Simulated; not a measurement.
# Hg8Be4Si4, PBE: a self-consistent calculation at fixed positions

Program: an electronic-structure code (development build), plane waves with its own PAW datasets. The cell is a known structure type with other elements put in, at an estimated volume. It was generated, and needn't be a real material.

## Input

Lengths are in Å, energies in eV and positions fractional. Keys for the starting density, mixing and convergence are left out.

```yaml
crystal:
  lattice:
    - [6.067287, 0.0, 0.0]
    - [0.0, 7.005967, 0.0]
    - [0.0, 0.0, 5.69791]
  atoms:
    - { symbol: Hg, position: [0.083, 0.125, 0.376] }
    - { symbol: Hg, position: [0.917, 0.875, 0.876] }
    - { symbol: Hg, position: [0.417, 0.625, 0.876] }
    - { symbol: Hg, position: [0.583, 0.375, 0.376] }
    - { symbol: Be, position: [0.083, 0.625, 0.0] }
    - { symbol: Be, position: [0.917, 0.375, 0.5] }
    - { symbol: Be, position: [0.417, 0.125, 0.5] }
    - { symbol: Be, position: [0.583, 0.875, 0.0] }
    - { symbol: Hg, position: [0.083, 0.625, 0.376] }
    - { symbol: Hg, position: [0.917, 0.375, 0.876] }
    - { symbol: Hg, position: [0.417, 0.125, 0.876] }
    - { symbol: Hg, position: [0.583, 0.875, 0.376] }
    - { symbol: Si, position: [0.083, 0.125, 0.0] }
    - { symbol: Si, position: [0.917, 0.875, 0.5] }
    - { symbol: Si, position: [0.417, 0.625, 0.5] }
    - { symbol: Si, position: [0.583, 0.375, 0.0] }
kpoints:
  mp_grid: { grid: [3, 3, 3], shift: [0.0, 0.0, 0.0] }
magnetization:
  spin_polarized: false
scf:
  occupations: { method: methfessel_paxton, width: 0.0184 }
  lower_state_search: "off"
hamiltonian:
  pseudopotentials: { kind: paw }
  xc: pbe
basis:
  ecutwfc: 420
```

## Result

- Free energy: -113389.8651 eV per cell, -7086.8666 eV per atom (its zero depends on the PAW datasets)
- Energy extrapolated to zero smearing: -113389.8650 eV per cell
- Valence electrons: 184
- k-points at the start of the run: 8
- Spin: not polarised

Electrons near each atom are the smooth valence density's integral over a sphere (radii in Å: Hg 1.40, Be 1.31, Si 1.40). The spheres may overlap, only waves up to 11 Å⁻¹ are summed, and the values aren't ionic charges.

| Atom | Electrons |
|---|---|
| Hg 1 | 19.36 |
| Hg 2 | 19.36 |
| Hg 3 | 19.36 |
| Hg 4 | 19.36 |
| Be 5 | 2.95 |
| Be 6 | 2.95 |
| Be 7 | 2.95 |
| Be 8 | 2.95 |
| Hg 9 | 19.35 |
| Hg 10 | 19.35 |
| Hg 11 | 19.35 |
| Hg 12 | 19.35 |
| Si 13 | 5.21 |
| Si 14 | 5.21 |
| Si 15 | 5.21 |
| Si 16 | 5.21 |

Long-wave Fourier components of the smooth valence density, as its integral over the cell times exp(-iG·r), in electrons:

| h k l | d, Å | Re | Im |
|---|---|---|---|
| 1 1 0 | 4.587 | 2.77 | 0.00 |
| 1 -1 0 | 4.587 | 2.77 | 0.00 |
| 0 1 1 | 4.420 | 0.02 | -3.04 |
| 0 1 -1 | 4.420 | -0.02 | -3.04 |
| 1 1 1 | 3.573 | 0.01 | -1.12 |
| 1 1 -1 | 3.573 | -0.01 | -1.12 |
| 1 -1 1 | 3.573 | 0.01 | -1.12 |
| 1 -1 -1 | 3.573 | -0.01 | -1.12 |
| 1 2 0 | 3.034 | -53.3 | 0.00 |
| 1 -2 0 | 3.034 | 53.3 | 0.00 |
| 2 0 0 | 3.034 | 53.9 | 0.00 |
| 0 0 2 | 2.849 | 7.03 | 94.9 |
| 2 1 0 | 2.784 | -1.01 | 0.00 |
| 2 -1 0 | 2.784 | 1.01 | 0.00 |

This state isn't known to be the ground state.
